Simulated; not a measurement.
# MnPt, PBE: a self-consistent calculation at fixed positions

Program: an electronic-structure code (development build), plane waves with its own PAW datasets. The cell is a known structure type with other elements put in, then strained and with its atoms displaced. It was generated, and needn't be a real material.

## Input

Lengths are in Å, energies in eV and positions fractional. Keys for the starting density, mixing and convergence are left out.

```yaml
crystal:
  lattice:
    - [2.678343, -0.015183, -0.01095]
    - [-0.015183, 2.658036, -0.002739]
    - [-0.014097, -0.003527, 3.461531]
  atoms:
    - { symbol: Mn, position: [0.072454, 0.895278, 0.954678] }
    - { symbol: Pt, position: [0.476902, 0.502479, 0.54389] }
kpoints:
  mp_grid: { grid: [7, 7, 5], shift: [0.5, 0.0, 0.5] }
magnetization:
  spin_polarized: false
scf:
  occupations: { method: fermi_dirac }
  lower_state_search: "off"
hamiltonian:
  pseudopotentials: { kind: paw }
  xc: pbe
basis:
  ecutwfc: 420
```

## Result

- Free energy: -16420.2292 eV per cell, -8210.1146 eV per atom (its zero depends on the PAW datasets)
- Energy extrapolated to zero smearing: -16420.1815 eV per cell
- Valence electrons: 33
- k-points at the start of the run: 123
- Spin: not polarised

Electrons near each atom are the smooth valence density's integral over a sphere (radii in Å: Mn 1.40, Pt 1.40). The spheres may overlap, only waves up to 11 Å⁻¹ are summed, and the values aren't ionic charges.

| Atom | Electrons |
|---|---|
| Mn 1 | 15.71 |
| Pt 2 | 17.72 |

Long-wave Fourier components of the smooth valence density, as its integral over the cell times exp(-iG·r), in electrons:

| h k l | d, Å | Re | Im |
|---|---|---|---|
| 0 0 1 | 3.461 | -0.83 | 6.52 |
| 1 0 0 | 2.678 | -0.86 | -5.68 |
| 0 1 0 | 2.658 | -1.96 | 6.06 |
| 1 0 -1 | 2.127 | 12.2 | -2.47 |
| 0 1 -1 | 2.110 | 14.0 | 4.66 |
| 1 0 1 | 2.110 | 14.6 | -2.24 |
| 0 1 1 | 2.106 | 11.2 | 4.35 |
| 1 -1 0 | 1.897 | 8.76 | -5.39 |
| 1 1 0 | 1.876 | 12.4 | 2.13 |
| 0 0 2 | 1.731 | 9.33 | 0.91 |
| 1 -1 -1 | 1.667 | -2.93 | -7.77 |
| 1 -1 1 | 1.661 | -0.25 | -3.92 |
| 1 1 -1 | 1.654 | 2.00 | -2.18 |
| 1 1 1 | 1.644 | 1.04 | 3.38 |

This state isn't known to be the ground state.
